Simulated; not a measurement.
# YB12, r2SCAN: a self-consistent calculation at fixed positions

Program: an electronic-structure code (development build), plane waves with its own PAW datasets. The cell is strained, with displaced atoms. It was generated, and needn't be a real material.

## Input

Lengths are in Å, energies in eV and positions fractional. Keys for the starting density, mixing and convergence are left out.

```yaml
crystal:
  lattice:
    - [0.017062, 3.775658, 3.746269]
    - [3.588131, 0.076858, 3.686473]
    - [3.533587, 3.661318, 0.131402]
  atoms:
    - { symbol: "Y", position: [0.003093, 0.001396, 0.994477] }
    - { symbol: B, position: [0.843829, 0.508643, 0.483917] }
    - { symbol: B, position: [0.846475, 0.495461, 0.156225] }
    - { symbol: B, position: [0.500416, 0.844802, 0.164776] }
    - { symbol: B, position: [0.501213, 0.837021, 0.501927] }
    - { symbol: B, position: [0.157098, 0.495948, 0.506938] }
    - { symbol: B, position: [0.501034, 0.164775, 0.505858] }
    - { symbol: B, position: [0.5004, 0.166122, 0.835004] }
    - { symbol: B, position: [0.161117, 0.496355, 0.834537] }
    - { symbol: B, position: [0.155704, 0.843579, 0.492357] }
    - { symbol: B, position: [0.50913, 0.483273, 0.856024] }
    - { symbol: B, position: [0.492384, 0.508148, 0.155015] }
    - { symbol: B, position: [0.852089, 0.150325, 0.499452] }
kpoints:
  mp_grid: { grid: [4, 4, 5], shift: [0.5, 0.5, 0.5] }
magnetization:
  spin_polarized: false
scf:
  occupations: { method: fermi_dirac }
  lower_state_search: "off"
hamiltonian:
  pseudopotentials: { kind: paw }
  xc: r2scan
basis:
  ecutwfc: 500
```

## Result

- Free energy: -5740.2043 eV per cell, -441.5542 eV per atom (its zero depends on the PAW datasets)
- Energy extrapolated to zero smearing: -5740.1902 eV per cell
- Valence electrons: 47
- k-points at the start of the run: 40
- Spin: not polarised

Electrons near each atom are the smooth valence density's integral over a sphere (radii in Å: Y 1.40, B 1.15). The spheres may overlap, only waves up to 11 Å⁻¹ are summed, and the values aren't ionic charges.

| Atom | Electrons |
|---|---|
| Y 1 | 9.23 |
| B 2 | 3.64 |
| B 3 | 3.69 |
| B 4 | 3.70 |
| B 5 | 3.60 |
| B 6 | 3.71 |
| B 7 | 3.66 |
| B 8 | 3.80 |
| B 9 | 3.73 |
| B 10 | 3.75 |
| B 11 | 3.69 |
| B 12 | 3.72 |
| B 13 | 3.71 |

Long-wave Fourier components of the smooth valence density, as the integral over the cell of the density times exp(-iG·r), in electrons:

| h k l | d, Å | Re | Im |
|---|---|---|---|
| 1 1 1 | 4.271 | 1.53 | -0.11 |
| 1 0 0 | 4.244 | 1.87 | -0.21 |
| 0 1 0 | 4.157 | 1.63 | -0.27 |
| 0 0 1 | 4.073 | 1.68 | 0.11 |
| 1 0 1 | 3.676 | 5.54 | 0.05 |
| 1 1 0 | 3.646 | 5.68 | 0.02 |
| 0 1 1 | 3.552 | 5.77 | -0.03 |
| 2 1 1 | 2.659 | 0.41 | -0.09 |
| 1 2 1 | 2.570 | 0.63 | 0.21 |
| 1 -1 0 | 2.569 | 1.04 | -0.09 |
| 1 1 2 | 2.540 | 1.45 | 0.30 |
| 0 1 -1 | 2.524 | 0.43 | -0.37 |
| 1 0 -1 | 2.519 | 0.66 | -0.05 |
| 2 0 1 | 2.243 | 6.05 | 0.00 |

This state isn't known to be the ground state.
